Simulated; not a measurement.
# Ta, r2SCAN: a self-consistent calculation at fixed positions

Program: an electronic-structure code (development build), plane waves with its own PAW datasets. The system is an isolated atom, molecule or cluster in a periodic box.

## Input

Lengths are in Å, energies in eV and positions fractional. Keys for the starting density, mixing and convergence are left out.

```yaml
crystal:
  lattice:
    - [9.105137, 0.0, 0.0]
    - [0.0, 9.105137, 0.0]
    - [0.0, 0.0, 9.105137]
  atoms:
    - { symbol: Ta, position: [0.5, 0.5, 0.5], spin: 3.0 }
kpoints:
  mp_grid: { grid: [1, 1, 1], shift: [0.0, 0.0, 0.0] }
magnetization:
  spin_polarized: true
scf:
  occupations: { method: fermi_dirac, width: 0.0577 }
hamiltonian:
  pseudopotentials: { kind: paw }
  xc: r2scan
basis:
  ecutwfc: 500
```

## Result

- Free energy: -9936.3878 eV per cell, -9936.3878 eV per atom (its zero depends on the PAW datasets)
- Energy extrapolated to zero smearing: -9936.3878 eV per cell
- Valence electrons: 13
- k-points at the start of the run: 1 (the crystal's symmetry wasn't imposed)
- Spin: collinear
- Total spin moment of the cell: about 3.0 μB

Electrons near each atom are the smooth valence density's integral over a sphere (radii in Å: Ta 1.40). The spheres may overlap, only waves up to 11 Å⁻¹ are summed, and the values aren't ionic charges. The spin moments are the program's own, from other spheres that don't overlap.

| Atom | Electrons | Spin moment, μB |
|---|---|---|
| Ta 1 | 10.73 | 3.01 |

Long-wave Fourier components of the smooth valence density, as its integral over the cell times exp(-iG·r), in electrons:

| h k l | d, Å | Re | Im |
|---|---|---|---|
| 0 0 1 | 9.105 | -11.8 | 0.00 |
| 0 1 0 | 9.105 | -11.8 | 0.00 |
| 1 0 0 | 9.105 | -11.8 | 0.00 |
| 0 1 1 | 6.438 | 10.8 | 0.00 |
| 0 1 -1 | 6.438 | 10.8 | 0.00 |
| 1 0 1 | 6.438 | 10.8 | 0.00 |
| 1 0 -1 | 6.438 | 10.8 | 0.00 |
| 1 1 0 | 6.438 | 10.8 | 0.00 |
| 1 -1 0 | 6.438 | 10.8 | 0.00 |
| 1 1 1 | 5.257 | -9.98 | 0.00 |
| 1 1 -1 | 5.257 | -9.96 | 0.00 |
| 1 -1 1 | 5.257 | -9.96 | 0.00 |
| 1 -1 -1 | 5.257 | -9.96 | 0.00 |
| 0 0 2 | 4.553 | 9.26 | 0.00 |

This state isn't known to be the ground state.
